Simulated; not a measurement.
# Sr4Cl8, PBE: a self-consistent calculation at fixed positions

Program: an electronic-structure code (development build), plane waves with its own PAW datasets. The cell is strained, with displaced atoms. It was generated, and needn't be a real material.

## Input

Lengths are in Å, energies in eV and positions fractional. Keys for the starting density, mixing and convergence are left out.

```yaml
crystal:
  lattice:
    - [-3.382443, -0.114185, 3.384478]
    - [3.375483, -7.062226, 3.605888]
    - [3.602278, 7.060651, 3.375942]
  atoms:
    - { symbol: Sr, position: [0.01106, 0.018897, 0.006051] }
    - { symbol: Sr, position: [0.030118, 0.506765, 0.498624] }
    - { symbol: Sr, position: [0.525362, 0.998202, 0.496472] }
    - { symbol: Sr, position: [0.482688, 0.479643, 0.998644] }
    - { symbol: Cl, position: [0.989978, 0.124241, 0.385278] }
    - { symbol: Cl, position: [0.013067, 0.606296, 0.872216] }
    - { symbol: Cl, position: [0.498683, 0.134537, 0.888291] }
    - { symbol: Cl, position: [0.482877, 0.647701, 0.385362] }
    - { symbol: Cl, position: [0.987784, 0.382533, 0.124711] }
    - { symbol: Cl, position: [0.018178, 0.856761, 0.621009] }
    - { symbol: Cl, position: [0.514386, 0.357634, 0.625948] }
    - { symbol: Cl, position: [0.473231, 0.882676, 0.108882] }
kpoints:
  mp_grid: { grid: [4, 3, 3], shift: [0.0, 0.0, 0.0] }
magnetization:
  spin_polarized: false
scf:
  occupations: { method: fermi_dirac }
  lower_state_search: "off"
hamiltonian:
  pseudopotentials: { kind: paw }
  xc: pbe
basis:
  ecutwfc: 420
```

## Result

- Free energy: -22842.1786 eV per cell, -1903.5149 eV per atom (its zero depends on the PAW datasets)
- Energy extrapolated to zero smearing: -22842.1786 eV per cell
- Valence electrons: 96
- k-points at the start of the run: 19
- Spin: not polarised

Electrons near each atom are the smooth valence density's integral over a sphere (radii in Å: Sr 1.40, Cl 1.28). The spheres may overlap, only waves up to 11 Å⁻¹ are summed, and the values aren't ionic charges.

| Atom | Electrons |
|---|---|
| Sr 1 | 8.00 |
| Sr 2 | 7.98 |
| Sr 3 | 8.00 |
| Sr 4 | 8.02 |
| Cl 5 | 6.27 |
| Cl 6 | 6.26 |
| Cl 7 | 6.30 |
| Cl 8 | 6.28 |
| Cl 9 | 6.29 |
| Cl 10 | 6.27 |
| Cl 11 | 6.27 |
| Cl 12 | 6.27 |

Long-wave Fourier components of the smooth valence density, as its integral over the cell times exp(-iG·r), in electrons:

| h k l | d, Å | Re | Im |
|---|---|---|---|
| 0 1 0 | 8.090 | -0.08 | -1.80 |
| 0 0 1 | 8.087 | 0.08 | 0.21 |
| 0 1 -1 | 7.056 | -0.94 | -1.97 |
| 0 1 1 | 4.936 | -0.13 | -4.58 |
| 1 0 0 | 4.781 | 0.03 | -2.82 |
| 0 2 -1 | 4.247 | 3.43 | 2.40 |
| 0 1 -2 | 4.246 | 1.73 | -0.55 |
| 1 1 0 | 4.166 | 0.61 | 2.44 |
| 1 0 -1 | 4.164 | -0.71 | -1.00 |
| 1 0 1 | 4.069 | -0.72 | -1.74 |
| 1 -1 0 | 4.068 | -4.16 | 1.01 |
| 1 1 -1 | 4.047 | 23.3 | -2.06 |
| 0 2 0 | 4.045 | 22.2 | -0.19 |
| 0 0 2 | 4.044 | 27.7 | -0.04 |

This state isn't known to be the ground state.
